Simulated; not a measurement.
# O8Eu4AuLi, a composed functional: a self-consistent calculation at fixed positions

Program: an electronic-structure code (development build), plane waves with its own PAW datasets. The cell is a slab in vacuum. It was generated, and needn't be a real material.

## Input

Lengths are in Å, energies in eV and positions fractional. Keys for the starting density, mixing and convergence are left out.

```yaml
crystal:
  lattice:
    - [7.096714, 0.0, 0.0]
    - [-2.540068, -5.282779, 0.0]
    - [0.0, 0.0, 17.250663]
  atoms:
    - { symbol: O, position: [0.007308, 0.727538, 0.206585] }
    - { symbol: O, position: [0.022608, 0.243556, 0.041453] }
    - { symbol: O, position: [0.990713, 0.19097, 0.209262] }
    - { symbol: O, position: [0.002302, 0.73437, 0.046946] }
    - { symbol: Eu, position: [0.282434, 0.107231, 0.301784] }
    - { symbol: Eu, position: [0.697892, 0.811447, 0.29959] }
    - { symbol: Eu, position: [0.702877, 0.329719, 0.132934] }
    - { symbol: Eu, position: [0.279133, 0.61209, 0.128119] }
    - { symbol: Au, position: [0.009956, 0.979779, 0.127169] }
    - { symbol: O, position: [0.474467, 0.949776, 0.208369] }
    - { symbol: O, position: [0.503318, 0.489265, 0.029545] }
    - { symbol: O, position: [0.477327, 0.959378, 0.046362] }
    - { symbol: O, position: [0.497996, 0.480417, 0.215545] }
    - { symbol: Li, position: [0.994924, 0.440799, 0.305681] }
kpoints:
  mp_grid: { grid: [3, 4, 1], shift: [0.5, 0.0, 0.0] }
magnetization:
  spin_polarized: false
scf:
  occupations: { method: methfessel_paxton, width: 0.2474 }
hamiltonian:
  pseudopotentials: { kind: paw }
  xc: { exchange: r2scan, correlation: pbesol }
basis:
  ecutwfc: 500
```

## Result

- Free energy: -53075.0026 eV per cell, -3791.0716 eV per atom (its zero depends on the PAW datasets)
- Energy extrapolated to zero smearing: -53074.9898 eV per cell
- Valence electrons: 138
- k-points at the start of the run: 7
- Spin: not polarised

Electrons near each atom are the smooth valence density's integral over a sphere (radii in Å: O 0.95, Eu 1.40, Au 1.40, Li 1.40). The spheres may overlap, only waves up to 11 Å⁻¹ are summed, and the values aren't ionic charges.

| Atom | Electrons |
|---|---|
| O 1 | 5.65 |
| O 2 | 5.41 |
| O 3 | 5.69 |
| O 4 | 5.47 |
| Eu 5 | 14.58 |
| Eu 6 | 14.61 |
| Eu 7 | 14.42 |
| Eu 8 | 14.51 |
| Au 9 | 18.24 |
| O 10 | 5.63 |
| O 11 | 5.27 |
| O 12 | 5.37 |
| O 13 | 5.64 |
| Li 14 | 2.48 |

Long-wave Fourier components of the smooth valence density, as its integral over the cell times exp(-iG·r), in electrons:

| h k l | d, Å | Re | Im |
|---|---|---|---|
| 0 0 1 | 17.251 | 53.7 | -101 |
| 0 0 2 | 8.625 | -29.7 | -51.2 |
| 1 0 0 | 6.396 | 4.90 | -4.36 |
| 1 0 1 | 5.997 | 6.04 | -5.32 |
| 1 0 -1 | 5.997 | 10.8 | -0.26 |
| 0 0 3 | 5.750 | -8.35 | -9.73 |
| 1 -1 0 | 5.374 | 14.6 | -3.13 |
| 0 1 0 | 5.283 | 12.9 | 4.53 |
| 1 0 2 | 5.138 | 1.67 | -14.3 |
| 1 0 -2 | 5.138 | 6.16 | 12.0 |
| 1 -1 1 | 5.131 | -6.82 | -12.4 |
| 1 -1 -1 | 5.131 | -0.70 | 13.3 |
| 0 1 1 | 5.051 | -0.59 | -12.8 |
| 0 1 -1 | 5.051 | -8.29 | 13.1 |

This state isn't known to be the ground state.
